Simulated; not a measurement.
# Be2C, PBE: a self-consistent calculation at fixed positions

Program: an electronic-structure code (development build), plane waves with its own PAW datasets. The cell matches entry 9009053 of the Crystallography Open Database, at 0.984 times its volume per atom.

## Input

Lengths are in Å, energies in eV and positions fractional. Keys for the starting density, mixing and convergence are left out.

```yaml
crystal:
  lattice:
    - [0.0, 2.153214, 2.153214]
    - [2.153214, 0.0, 2.153214]
    - [2.153214, 2.153214, 0.0]
  atoms:
    - { symbol: Be, position: [0.25, 0.25, 0.25] }
    - { symbol: Be, position: [0.75, 0.75, 0.75] }
    - { symbol: C, position: [0.0, 0.0, 0.0] }
kpoints:
  mp_grid: { grid: [7, 7, 7], shift: [0.0, 0.0, 0.0] }
magnetization:
  spin_polarized: false
scf:
  occupations: { method: fermi_dirac }
  lower_state_search: "off"
hamiltonian:
  pseudopotentials: { kind: paw }
  xc: pbe
basis:
  ecutwfc: 420
```

## Result

- Free energy: -437.1678 eV per cell, -145.7226 eV per atom (its zero depends on the PAW datasets)
- Energy extrapolated to zero smearing: -437.1677 eV per cell
- Valence electrons: 8
- k-points at the start of the run: 20
- Spin: not polarised

Electrons near each atom are the smooth valence density's integral over a sphere (radii in Å: Be 1.31, C 1.06). The spheres may overlap, only waves up to 11 Å⁻¹ are summed, and the values aren't ionic charges.

| Atom | Electrons |
|---|---|
| Be 1 | 3.22 |
| Be 2 | 3.22 |
| C 3 | 4.20 |

Long-wave Fourier components of the smooth valence density, as its integral over the cell times exp(-iG·r), in electrons:

| h k l | d, Å | Re | Im |
|---|---|---|---|
| 0 0 1 | 2.486 | 1.99 | 0.00 |
| 0 1 0 | 2.486 | 1.99 | 0.00 |
| 1 0 0 | 2.486 | 1.99 | 0.00 |
| 1 1 1 | 2.486 | 1.99 | 0.00 |
| 0 1 1 | 2.153 | 1.15 | 0.00 |
| 1 0 1 | 2.153 | 1.15 | 0.00 |
| 1 1 0 | 2.153 | 1.15 | 0.00 |
| 0 1 -1 | 1.523 | 0.35 | 0.00 |
| 1 0 -1 | 1.523 | 0.35 | 0.00 |
| 1 1 2 | 1.523 | 0.35 | 0.00 |
| 1 2 1 | 1.523 | 0.35 | 0.00 |
| 1 -1 0 | 1.523 | 0.35 | 0.00 |
| 2 1 1 | 1.523 | 0.35 | 0.00 |
| 0 1 2 | 1.298 | 0.15 | 0.00 |

This state isn't known to be the ground state.
